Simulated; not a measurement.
# Ag2Na2Rb2F6, PBE: a self-consistent calculation at fixed positions

Program: an electronic-structure code (development build), plane waves with its own PAW datasets. The cell is a known structure type with other elements put in, then strained and with its atoms displaced. It was generated, and needn't be a real material.

## Input

Lengths are in Å, energies in eV and positions fractional. Keys for the starting density, mixing and convergence are left out.

```yaml
crystal:
  lattice:
    - [3.721239, 0.008797, 0.043246]
    - [1.845025, -6.631315, 0.098084]
    - [-0.110868, 0.110569, -9.461345]
  atoms:
    - { symbol: Ag, position: [0.438708, 0.09842, 0.254922] }
    - { symbol: Ag, position: [0.558903, 0.904186, 0.754304] }
    - { symbol: Na, position: [0.991414, 0.012337, 0.498385] }
    - { symbol: Na, position: [0.993353, 0.006261, 0.000509] }
    - { symbol: Rb, position: [0.735525, 0.521902, 0.245617] }
    - { symbol: Rb, position: [0.250815, 0.49265, 0.744531] }
    - { symbol: F, position: [0.060394, 0.873364, 0.251542] }
    - { symbol: F, position: [0.951244, 0.124464, 0.746422] }
    - { symbol: F, position: [0.386836, 0.240363, 0.456215] }
    - { symbol: F, position: [0.628643, 0.739925, 0.948162] }
    - { symbol: F, position: [0.626101, 0.75665, 0.536896] }
    - { symbol: F, position: [0.379108, 0.239521, 0.037594] }
kpoints:
  mp_grid: { grid: [5, 3, 2], shift: [0.5, 0.5, 0.0] }
magnetization:
  spin_polarized: false
scf:
  occupations: { method: fermi_dirac, width: 0.0578 }
  lower_state_search: "off"
hamiltonian:
  pseudopotentials: { kind: paw }
  xc: pbe
basis:
  ecutwfc: 420
```

## Result

- Free energy: -29545.9954 eV per cell, -2462.1663 eV per atom (its zero depends on the PAW datasets)
- Energy extrapolated to zero smearing: -29545.9954 eV per cell
- Valence electrons: 116
- k-points at the start of the run: 16
- Spin: not polarised

Electrons near each atom are the smooth valence density's integral over a sphere (radii in Å: Ag 1.40, Na 1.40, Rb 1.40, F 0.96). The spheres may overlap, only waves up to 11 Å⁻¹ are summed, and the values aren't ionic charges.

| Atom | Electrons |
|---|---|
| Ag 1 | 18.01 |
| Ag 2 | 17.99 |
| Na 3 | 8.27 |
| Na 4 | 8.25 |
| Rb 5 | 7.44 |
| Rb 6 | 7.44 |
| F 7 | 6.66 |
| F 8 | 6.66 |
| F 9 | 6.67 |
| F 10 | 6.66 |
| F 11 | 6.65 |
| F 12 | 6.65 |

Long-wave Fourier components of the smooth valence density, as its integral over the cell times exp(-iG·r), in electrons:

| h k l | d, Å | Re | Im |
|---|---|---|---|
| 0 0 1 | 9.457 | -0.46 | 0.21 |
| 0 1 0 | 6.634 | 40.3 | -0.42 |
| 0 1 -1 | 5.492 | 14.5 | 0.88 |
| 0 1 1 | 5.373 | -16.0 | 0.43 |
| 0 0 2 | 4.729 | -19.4 | 2.48 |
| 0 1 -2 | 3.894 | -6.10 | -3.24 |
| 0 1 2 | 3.809 | -7.57 | 0.19 |
| 1 0 0 | 3.587 | -18.5 | 0.62 |
| 1 1 0 | 3.578 | -20.0 | -0.52 |
| 1 1 -1 | 3.378 | -6.06 | -0.29 |
| 1 0 -1 | 3.372 | 8.92 | -0.15 |
| 1 0 1 | 3.336 | -8.59 | 0.52 |
| 0 2 0 | 3.317 | 8.83 | -4.33 |
| 1 1 1 | 3.315 | 6.26 | -1.05 |

This state isn't known to be the ground state.
